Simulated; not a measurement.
# Bi2Mg2Ba, r2SCAN: a self-consistent calculation at fixed positions

Program: an electronic-structure code (development build), plane waves with its own PAW datasets. The cell is strained, with displaced atoms. It was generated, and needn't be a real material.

## Input

Lengths are in Å, energies in eV and positions fractional. Keys for the starting density, mixing and convergence are left out.

```yaml
crystal:
  lattice:
    - [2.392012, 4.09583, 0.052595]
    - [-2.393042, 4.096425, -0.041595]
    - [0.159309, 0.010742, 8.329253]
  atoms:
    - { symbol: Bi, position: [0.27269, 0.366085, 0.24224] }
    - { symbol: Bi, position: [0.646725, 0.670771, 0.761257] }
    - { symbol: Mg, position: [0.305792, 0.384383, 0.632716] }
    - { symbol: Mg, position: [0.648741, 0.643376, 0.416406] }
    - { symbol: Ba, position: [0.051288, 0.976123, 0.041958] }
kpoints:
  mp_grid: { grid: [4, 4, 2], shift: [0.0, 0.5, 0.5] }
magnetization:
  spin_polarized: false
scf:
  occupations: { method: fermi_dirac }
  lower_state_search: "off"
hamiltonian:
  pseudopotentials: { kind: paw }
  xc: r2scan
basis:
  ecutwfc: 500
```

## Result

- Free energy: -34642.2408 eV per cell, -6928.4482 eV per atom (its zero depends on the PAW datasets)
- Energy extrapolated to zero smearing: -34642.2407 eV per cell
- Valence electrons: 60
- k-points at the start of the run: 16
- Spin: not polarised

Electrons near each atom are the smooth valence density's integral over a sphere (radii in Å: Bi 1.40, Mg 1.40, Ba 1.40). The spheres may overlap, only waves up to 11 Å⁻¹ are summed, and the values aren't ionic charges.

| Atom | Electrons |
|---|---|
| Bi 1 | 13.11 |
| Bi 2 | 13.07 |
| Mg 3 | 8.82 |
| Mg 4 | 8.80 |
| Ba 5 | 7.44 |

Long-wave Fourier components of the smooth valence density, as the integral over the cell of the density times exp(-iG·r), in electrons:

| h k l | d, Å | Re | Im |
|---|---|---|---|
| 0 0 1 | 8.325 | -4.61 | 0.03 |
| 0 0 2 | 4.162 | -13.3 | -3.31 |
| 0 1 0 | 4.131 | -17.7 | 3.16 |
| 1 0 0 | 4.130 | -10.3 | -4.84 |
| 1 1 0 | 4.096 | -10.8 | -2.73 |
| 1 0 1 | 3.752 | 0.15 | -7.29 |
| 0 1 -1 | 3.749 | 20.9 | 0.38 |
| 1 1 1 | 3.679 | 14.5 | 0.58 |
| 1 1 -1 | 3.671 | 0.46 | 0.61 |
| 0 1 1 | 3.654 | 3.11 | -2.10 |
| 1 0 -1 | 3.649 | 18.6 | 3.39 |
| 1 0 2 | 2.984 | -6.87 | 0.69 |
| 0 1 -2 | 2.980 | 20.9 | 2.85 |
| 1 1 2 | 2.923 | 23.8 | -3.96 |

This state isn't known to be the ground state.
